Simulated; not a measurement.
# SeRb2Ca6, r2SCAN: a self-consistent calculation at fixed positions

Program: an electronic-structure code (development build), plane waves with its own PAW datasets. The cell is a known structure type with other elements put in, at an estimated volume. It was generated, and needn't be a real material.

## Input

Lengths are in Å, energies in eV and positions fractional. Keys for the starting density, mixing and convergence are left out.

```yaml
crystal:
  lattice:
    - [0.0, 4.980898, 4.980898]
    - [4.980898, 0.0, 4.980898]
    - [4.980898, 4.980898, 0.0]
  atoms:
    - { symbol: Se, position: [0.0, 0.0, 0.0] }
    - { symbol: Rb, position: [0.25, 0.25, 0.25] }
    - { symbol: Rb, position: [0.75, 0.75, 0.75] }
    - { symbol: Ca, position: [0.76, 0.24, 0.24] }
    - { symbol: Ca, position: [0.24, 0.76, 0.24] }
    - { symbol: Ca, position: [0.24, 0.76, 0.76] }
    - { symbol: Ca, position: [0.76, 0.24, 0.76] }
    - { symbol: Ca, position: [0.24, 0.24, 0.76] }
    - { symbol: Ca, position: [0.76, 0.76, 0.24] }
kpoints:
  mp_grid: { grid: [3, 3, 3], shift: [0.0, 0.0, 0.0] }
magnetization:
  spin_polarized: false
scf:
  occupations: { method: fermi_dirac }
  lower_state_search: "off"
hamiltonian:
  pseudopotentials: { kind: paw }
  xc: r2scan
basis:
  ecutwfc: 500
```

## Result

- Free energy: -22956.3304 eV per cell, -2550.7034 eV per atom (its zero depends on the PAW datasets)
- Energy extrapolated to zero smearing: -22956.1272 eV per cell
- Valence electrons: 94
- k-points at the start of the run: 4
- Spin: not polarised

Electrons near each atom are the smooth valence density's integral over a sphere (radii in Å: Se 1.40, Rb 1.40, Ca 1.40). The spheres may overlap, only waves up to 11 Å⁻¹ are summed, and the values aren't ionic charges.

| Atom | Electrons |
|---|---|
| Se 1 | 15.98 |
| Rb 2 | 7.60 |
| Rb 3 | 7.60 |
| Ca 4 | 8.71 |
| Ca 5 | 8.71 |
| Ca 6 | 8.71 |
| Ca 7 | 8.71 |
| Ca 8 | 8.71 |
| Ca 9 | 8.71 |

Long-wave Fourier components of the smooth valence density, as its integral over the cell times exp(-iG·r), in electrons:

| h k l | d, Å | Re | Im |
|---|---|---|---|
| 0 0 1 | 5.751 | 17.3 | 0.00 |
| 0 1 0 | 5.751 | 17.3 | 0.00 |
| 1 0 0 | 5.751 | 17.3 | 0.00 |
| 1 1 1 | 5.751 | 17.3 | 0.00 |
| 0 1 1 | 4.981 | 16.4 | 0.00 |
| 1 0 1 | 4.981 | 16.4 | 0.00 |
| 1 1 0 | 4.981 | 16.4 | 0.00 |
| 0 1 -1 | 3.522 | 9.51 | 0.00 |
| 1 0 -1 | 3.522 | 9.51 | 0.00 |
| 1 1 2 | 3.522 | 9.51 | 0.00 |
| 1 2 1 | 3.522 | 9.51 | 0.00 |
| 1 -1 0 | 3.522 | 9.51 | 0.00 |
| 2 1 1 | 3.522 | 9.51 | 0.00 |
| 0 1 2 | 3.004 | 10.3 | 0.00 |

This state isn't known to be the ground state.
